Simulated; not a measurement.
# Ba2YO6Re, r2SCAN: a self-consistent calculation at fixed positions

Program: an electronic-structure code (development build), plane waves with its own PAW datasets. The cell matches entry 1525765 of the Crystallography Open Database, at 1.046 times its volume per atom.

## Input

Lengths are in Å, energies in eV and positions fractional. Keys for the starting density, mixing and convergence are left out.

```yaml
crystal:
  lattice:
    - [0.0, 4.199961, 4.199961]
    - [4.199961, 0.0, 4.199961]
    - [4.199961, 4.199961, 0.0]
  atoms:
    - { symbol: Ba, position: [0.25, 0.25, 0.25] }
    - { symbol: Ba, position: [0.75, 0.75, 0.75] }
    - { symbol: "Y", position: [0.5, 0.5, 0.5] }
    - { symbol: O, position: [0.75, 0.25, 0.25] }
    - { symbol: O, position: [0.25, 0.75, 0.25] }
    - { symbol: O, position: [0.25, 0.75, 0.75] }
    - { symbol: O, position: [0.75, 0.25, 0.75] }
    - { symbol: O, position: [0.25, 0.25, 0.75] }
    - { symbol: O, position: [0.75, 0.75, 0.25] }
    - { symbol: Re, position: [0.0, 0.0, 0.0] }
kpoints:
  mp_grid: { grid: [4, 4, 4], shift: [0.0, 0.0, 0.0] }
magnetization:
  spin_polarized: false
scf:
  occupations: { method: fermi_dirac, width: 0.1101 }
  lower_state_search: "off"
hamiltonian:
  pseudopotentials: { kind: paw }
  xc: r2scan
basis:
  ecutwfc: 500
```

## Result

- Free energy: -30092.4551 eV per cell, -3009.2455 eV per atom (its zero depends on the PAW datasets)
- Energy extrapolated to zero smearing: -30092.3354 eV per cell
- Valence electrons: 82
- k-points at the start of the run: 8
- Spin: not polarised

Electrons near each atom are the smooth valence density's integral over a sphere (radii in Å: Ba 1.40, Y 1.40, O 0.95, Re 1.40). The spheres may overlap, only waves up to 11 Å⁻¹ are summed, and the values aren't ionic charges.

| Atom | Electrons |
|---|---|
| Ba 1 | 7.35 |
| Ba 2 | 7.35 |
| Y 3 | 9.64 |
| O 4 | 5.71 |
| O 5 | 5.71 |
| O 6 | 5.71 |
| O 7 | 5.71 |
| O 8 | 5.71 |
| O 9 | 5.71 |
| Re 10 | 13.52 |

Long-wave Fourier components of the smooth valence density, as its integral over the cell times exp(-iG·r), in electrons:

| h k l | d, Å | Re | Im |
|---|---|---|---|
| 0 0 1 | 4.850 | 3.47 | 0.00 |
| 0 1 0 | 4.850 | 3.47 | 0.00 |
| 1 0 0 | 4.850 | 3.47 | 0.00 |
| 1 1 1 | 4.850 | 3.47 | 0.00 |
| 0 1 1 | 4.200 | 17.4 | 0.00 |
| 1 0 1 | 4.200 | 17.4 | 0.00 |
| 1 1 0 | 4.200 | 17.4 | 0.00 |
| 0 1 -1 | 2.970 | 10.9 | 0.00 |
| 1 0 -1 | 2.970 | 10.9 | 0.00 |
| 1 1 2 | 2.970 | 10.9 | 0.00 |
| 1 2 1 | 2.970 | 10.9 | 0.00 |
| 1 -1 0 | 2.970 | 10.9 | 0.00 |
| 2 1 1 | 2.970 | 10.9 | 0.00 |
| 0 1 2 | 2.533 | 2.28 | 0.00 |

This state isn't known to be the ground state.
